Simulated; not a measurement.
# CeO6Ba2Ni, a composed functional: a self-consistent calculation at fixed positions

Program: an electronic-structure code (development build), plane waves with its own PAW datasets. The cell is a known structure type with other elements put in, then strained and with its atoms displaced. It was generated, and needn't be a real material.

## Input

Lengths are in Å, energies in eV and positions fractional. Keys for the starting density, mixing and convergence are left out.

```yaml
crystal:
  lattice:
    - [3.022977, 3.021777, 4.175606]
    - [3.016721, -3.002561, 4.183301]
    - [6.100441, 0.009418, -0.007791]
  atoms:
    - { symbol: Ce, position: [0.491736, 0.527893, 0.95545] }
    - { symbol: O, position: [0.176317, 0.790018, 0.296846] }
    - { symbol: O, position: [0.806708, 0.220969, 0.715148] }
    - { symbol: O, position: [0.750533, 0.279789, 0.249912] }
    - { symbol: O, position: [0.223228, 0.729663, 0.743712] }
    - { symbol: Ba, position: [0.762314, 0.716561, 0.276475] }
    - { symbol: Ba, position: [0.277107, 0.244878, 0.735596] }
    - { symbol: Ni, position: [0.965611, 0.989045, 0.533427] }
    - { symbol: O, position: [0.286262, 0.166463, 0.235583] }
    - { symbol: O, position: [0.734042, 0.827813, 0.72813] }
kpoints:
  mp_grid: { grid: [4, 4, 4], shift: [0.0, 0.0, 0.0] }
magnetization:
  spin_polarized: false
scf:
  occupations: { method: tetrahedron }
  lower_state_search: standard
hamiltonian:
  pseudopotentials: { kind: paw }
  xc: { exchange: r2scan, correlation: pbe }
basis:
  ecutwfc: 500
```

## Result

- Free energy: -27781.0566 eV per cell, -2778.1057 eV per atom (its zero depends on the PAW datasets)
- Valence electrons: 86
- k-points at the start of the run: 36
- Spin: not polarised

Electrons near each atom are the smooth valence density's integral over a sphere (radii in Å: Ce 1.40, O 0.95, Ba 1.40, Ni 1.38). The spheres may overlap, only waves up to 11 Å⁻¹ are summed, and the values aren't ionic charges.

| Atom | Electrons |
|---|---|
| Ce 1 | 9.42 |
| O 2 | 5.62 |
| O 3 | 5.70 |
| O 4 | 5.57 |
| O 5 | 5.69 |
| Ba 6 | 7.36 |
| Ba 7 | 7.36 |
| Ni 8 | 18.91 |
| O 9 | 5.57 |
| O 10 | 5.82 |

Long-wave Fourier components of the smooth valence density, as its integral over the cell times exp(-iG·r), in electrons:

| h k l | d, Å | Re | Im |
|---|---|---|---|
| 0 0 1 | 4.949 | -12.6 | 5.45 |
| 1 1 1 | 4.909 | -15.0 | -0.38 |
| 0 1 0 | 4.889 | 12.8 | 2.26 |
| 1 0 0 | 4.889 | 10.4 | 3.42 |
| 1 0 1 | 4.292 | -21.4 | -3.81 |
| 0 1 1 | 4.281 | -21.2 | 0.45 |
| 1 1 0 | 4.183 | 21.1 | 4.62 |
| 1 1 2 | 3.050 | 15.5 | 0.89 |
| 1 -1 0 | 3.012 | 15.0 | -0.91 |
| 0 1 -1 | 3.005 | -15.7 | -4.00 |
| 1 0 -1 | 3.001 | -16.2 | -5.41 |
| 2 1 1 | 2.987 | -14.9 | -2.60 |
| 1 2 1 | 2.983 | -17.6 | -2.66 |
| 1 0 2 | 2.596 | 9.90 | -4.21 |

This state isn't known to be the ground state.
